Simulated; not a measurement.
# Co2Cr2S4, a composed functional: a self-consistent calculation at fixed positions

Program: an electronic-structure code (development build), plane waves with its own PAW datasets. The cell is a known structure type with other elements put in, at an estimated volume. It was generated, and needn't be a real material.

## Input

Lengths are in Å, energies in eV and positions fractional. Keys for the starting density, mixing and convergence are left out.

```yaml
crystal:
  lattice:
    - [0.0, 5.27286446, 0.0]
    - [5.27286446, 0.0, 0.0]
    - [2.63643173, 2.63643173, -5.18229987]
  atoms:
    - { symbol: Co, position: [0.0, 0.0, 0.0] }
    - { symbol: Co, position: [0.75, 0.25, 0.5] }
    - { symbol: Cr, position: [0.5, 0.5, 0.0] }
    - { symbol: Cr, position: [0.25, 0.75, 0.5] }
    - { symbol: S, position: [0.375, 0.395, 0.75] }
    - { symbol: S, position: [0.605, 0.125, 0.25] }
    - { symbol: S, position: [0.875, 0.855, 0.75] }
    - { symbol: S, position: [0.145, 0.625, 0.25] }
kpoints:
  mp_grid: { grid: [4, 4, 4], shift: [0.0, 0.0, 0.5] }
magnetization:
  spin_polarized: false
scf:
  occupations: { method: fermi_dirac, width: 0.0109 }
  lower_state_search: "off"
hamiltonian:
  pseudopotentials: { kind: paw }
  xc: { exchange: r2scan, correlation: pbe }
basis:
  ecutwfc: 500
```

## Result

- Free energy: -20650.9448 eV per cell, -2581.3681 eV per atom (its zero depends on the PAW datasets)
- Energy extrapolated to zero smearing: -20650.9429 eV per cell
- Valence electrons: 86
- k-points at the start of the run: 11
- Spin: not polarised

Electrons near each atom are the smooth valence density's integral over a sphere (radii in Å: Co 1.39, Cr 1.40, S 1.32). The spheres may overlap, only waves up to 11 Å⁻¹ are summed, and the values aren't ionic charges.

| Atom | Electrons |
|---|---|
| Co 1 | 16.54 |
| Co 2 | 16.54 |
| Cr 3 | 13.84 |
| Cr 4 | 13.84 |
| S 5 | 5.62 |
| S 6 | 5.62 |
| S 7 | 5.62 |
| S 8 | 5.62 |

Long-wave Fourier components of the smooth valence density, as its integral over the cell times exp(-iG·r), in electrons:

| h k l | d, Å | Re | Im |
|---|---|---|---|
| 0 1 0 | 4.700 | 2.44 | -2.44 |
| 0 1 1 | 4.700 | 2.44 | 2.44 |
| 1 0 0 | 4.700 | 2.44 | 2.44 |
| 1 0 1 | 4.700 | 2.44 | -2.44 |
| 1 -1 1 | 3.027 | 44.0 | 10.6 |
| 1 -1 -1 | 3.027 | 44.0 | -10.6 |
| 1 1 0 | 3.027 | 44.0 | 10.6 |
| 1 1 2 | 3.027 | 44.0 | -10.6 |
| 0 1 2 | 2.890 | 3.65 | -3.65 |
| 0 1 -1 | 2.890 | 3.65 | 3.65 |
| 1 0 2 | 2.890 | 3.65 | 3.65 |
| 1 0 -1 | 2.890 | 3.65 | -3.65 |
| 0 2 1 | 2.636 | 32.7 | 0.00 |
| 2 0 1 | 2.636 | 32.7 | 0.00 |

This state isn't known to be the ground state.
